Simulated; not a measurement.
# Fe2Ni2O8, a composed functional: a self-consistent calculation at fixed positions

Program: an electronic-structure code (development build), plane waves with its own PAW datasets. The cell is a known structure type with other elements put in, at an estimated volume. It was generated, and needn't be a real material.

## Input

Lengths are in Å, energies in eV and positions fractional. Keys for the starting density, mixing and convergence are left out.

```yaml
crystal:
  lattice:
    - [2.71602182, 4.07106055, 0.0]
    - [2.71602182, -4.07106055, 0.0]
    - [0.0, 0.0, -6.06895076]
  atoms:
    - { symbol: Fe, position: [0.0, 0.0, 0.0] }
    - { symbol: Fe, position: [0.0, 0.0, 0.5] }
    - { symbol: Ni, position: [0.35, 0.65, 0.75] }
    - { symbol: Ni, position: [0.65, 0.35, 0.25] }
    - { symbol: O, position: [0.239, 0.761, 0.964] }
    - { symbol: O, position: [0.761, 0.239, 0.464] }
    - { symbol: O, position: [0.761, 0.239, 0.036] }
    - { symbol: O, position: [0.239, 0.761, 0.536] }
    - { symbol: O, position: [0.737, 0.799, 0.75] }
    - { symbol: O, position: [0.263, 0.201, 0.25] }
    - { symbol: O, position: [0.799, 0.737, 0.25] }
    - { symbol: O, position: [0.201, 0.263, 0.75] }
kpoints:
  mp_grid: { grid: [4, 4, 3], shift: [0.5, 0.5, 0.0] }
magnetization:
  spin_polarized: false
scf:
  occupations: { method: fermi_dirac }
  lower_state_search: "off"
hamiltonian:
  pseudopotentials: { kind: paw }
  xc: { exchange: { rpbe: 0.49, slater: 0.51 }, correlation: lda }
basis:
  ecutwfc: 420
```

## Result

- Free energy: -25091.2428 eV per cell, -2090.9369 eV per atom (its zero depends on the PAW datasets)
- Energy extrapolated to zero smearing: -25091.0586 eV per cell
- Valence electrons: 116
- k-points at the start of the run: 12
- Spin: not polarised

Electrons near each atom are the smooth valence density's integral over a sphere (radii in Å: Fe 1.40, Ni 1.38, O 0.95). The spheres may overlap, only waves up to 11 Å⁻¹ are summed, and the values aren't ionic charges.

| Atom | Electrons |
|---|---|
| Fe 1 | 16.26 |
| Fe 2 | 16.26 |
| Ni 3 | 20.49 |
| Ni 4 | 20.49 |
| O 5 | 5.70 |
| O 6 | 5.70 |
| O 7 | 5.70 |
| O 8 | 5.70 |
| O 9 | 5.64 |
| O 10 | 5.64 |
| O 11 | 5.64 |
| O 12 | 5.64 |

Long-wave Fourier components of the smooth valence density, as its integral over the cell times exp(-iG·r), in electrons:

| h k l | d, Å | Re | Im |
|---|---|---|---|
| 0 1 0 | 4.519 | 12.4 | 0.00 |
| 1 0 0 | 4.519 | 12.4 | 0.00 |
| 1 -1 0 | 4.071 | 15.2 | 0.00 |
| 0 1 1 | 3.624 | -27.2 | 0.00 |
| 0 1 -1 | 3.624 | 27.2 | 0.00 |
| 1 0 1 | 3.624 | 27.2 | 0.00 |
| 1 0 -1 | 3.624 | -27.2 | 0.00 |
| 1 -1 1 | 3.381 | -33.2 | 0.00 |
| 1 -1 -1 | 3.381 | 33.2 | 0.00 |
| 0 0 2 | 3.034 | -6.07 | 0.00 |
| 1 1 0 | 2.716 | 46.8 | 0.00 |
| 0 1 2 | 2.519 | 33.9 | 0.00 |
| 0 1 -2 | 2.519 | 33.9 | 0.00 |
| 1 0 2 | 2.519 | 33.9 | 0.00 |

This state isn't known to be the ground state.
